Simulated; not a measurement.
# Sr3Zn2As4, PBE: a self-consistent calculation at fixed positions

Program: an electronic-structure code (development build), plane waves with its own PAW datasets. The cell is a known structure type with other elements put in, then strained and with its atoms displaced. It was generated, and needn't be a real material.

## Input

Lengths are in Å, energies in eV and positions fractional. Keys for the starting density, mixing and convergence are left out.

```yaml
crystal:
  lattice:
    - [0.108861, 4.391946, -0.007717]
    - [8.041508, -1.991235, -0.067755]
    - [2.774832, 0.080149, -6.361323]
  atoms:
    - { symbol: Sr, position: [0.154796, 0.273235, 0.415533] }
    - { symbol: Sr, position: [0.832963, 0.689652, 0.596013] }
    - { symbol: Sr, position: [0.992259, 0.999225, 0.015813] }
    - { symbol: Zn, position: [0.315733, 0.669803, 0.965165] }
    - { symbol: Zn, position: [0.681198, 0.350957, 0.011261] }
    - { symbol: As, position: [0.197275, 0.431243, 0.822097] }
    - { symbol: As, position: [0.771738, 0.593274, 0.176203] }
    - { symbol: As, position: [0.487989, 0.989786, 0.681282] }
    - { symbol: As, position: [0.521101, 0.022531, 0.308657] }
kpoints:
  mp_grid: { grid: [4, 3, 3], shift: [0.5, 0.0, 0.0] }
magnetization:
  spin_polarized: false
scf:
  occupations: { method: gaussian, width: 0.018 }
  lower_state_search: "off"
hamiltonian:
  pseudopotentials: { kind: paw }
  xc: pbe
basis:
  ecutwfc: 420
```

## Result

- Free energy: -36702.5098 eV per cell, -4078.0566 eV per atom (its zero depends on the PAW datasets)
- Energy extrapolated to zero smearing: -36702.5098 eV per cell
- Valence electrons: 114
- k-points at the start of the run: 18
- Spin: not polarised

Electrons near each atom are the smooth valence density's integral over a sphere (radii in Å: Sr 1.40, Zn 1.40, As 1.40). The spheres may overlap, only waves up to 11 Å⁻¹ are summed, and the values aren't ionic charges.

| Atom | Electrons |
|---|---|
| Sr 1 | 8.03 |
| Sr 2 | 8.06 |
| Sr 3 | 8.09 |
| Zn 4 | 11.34 |
| Zn 5 | 11.33 |
| As 6 | 14.24 |
| As 7 | 14.15 |
| As 8 | 14.14 |
| As 9 | 14.15 |

Long-wave Fourier components of the smooth valence density, as its integral over the cell times exp(-iG·r), in electrons:

| h k l | d, Å | Re | Im |
|---|---|---|---|
| 0 1 0 | 7.387 | -4.49 | 1.14 |
| 0 0 1 | 6.337 | 17.4 | 1.00 |
| 0 1 1 | 6.223 | -22.7 | -1.23 |
| 1 0 0 | 4.258 | -13.2 | 1.75 |
| 1 -1 0 | 4.156 | -13.2 | -0.30 |
| 0 1 -1 | 4.061 | -19.3 | 5.29 |
| 0 2 1 | 3.972 | -13.3 | 4.65 |
| 1 0 1 | 3.749 | 23.7 | 1.62 |
| 0 2 0 | 3.693 | 22.4 | -4.81 |
| 1 -1 -1 | 3.668 | 17.8 | 4.86 |
| 0 1 2 | 3.468 | 6.21 | -3.53 |
| 1 1 1 | 3.378 | 20.5 | -0.09 |
| 1 0 -1 | 3.353 | -14.6 | -0.54 |
| 1 1 0 | 3.351 | -22.7 | -1.10 |

This state isn't known to be the ground state.
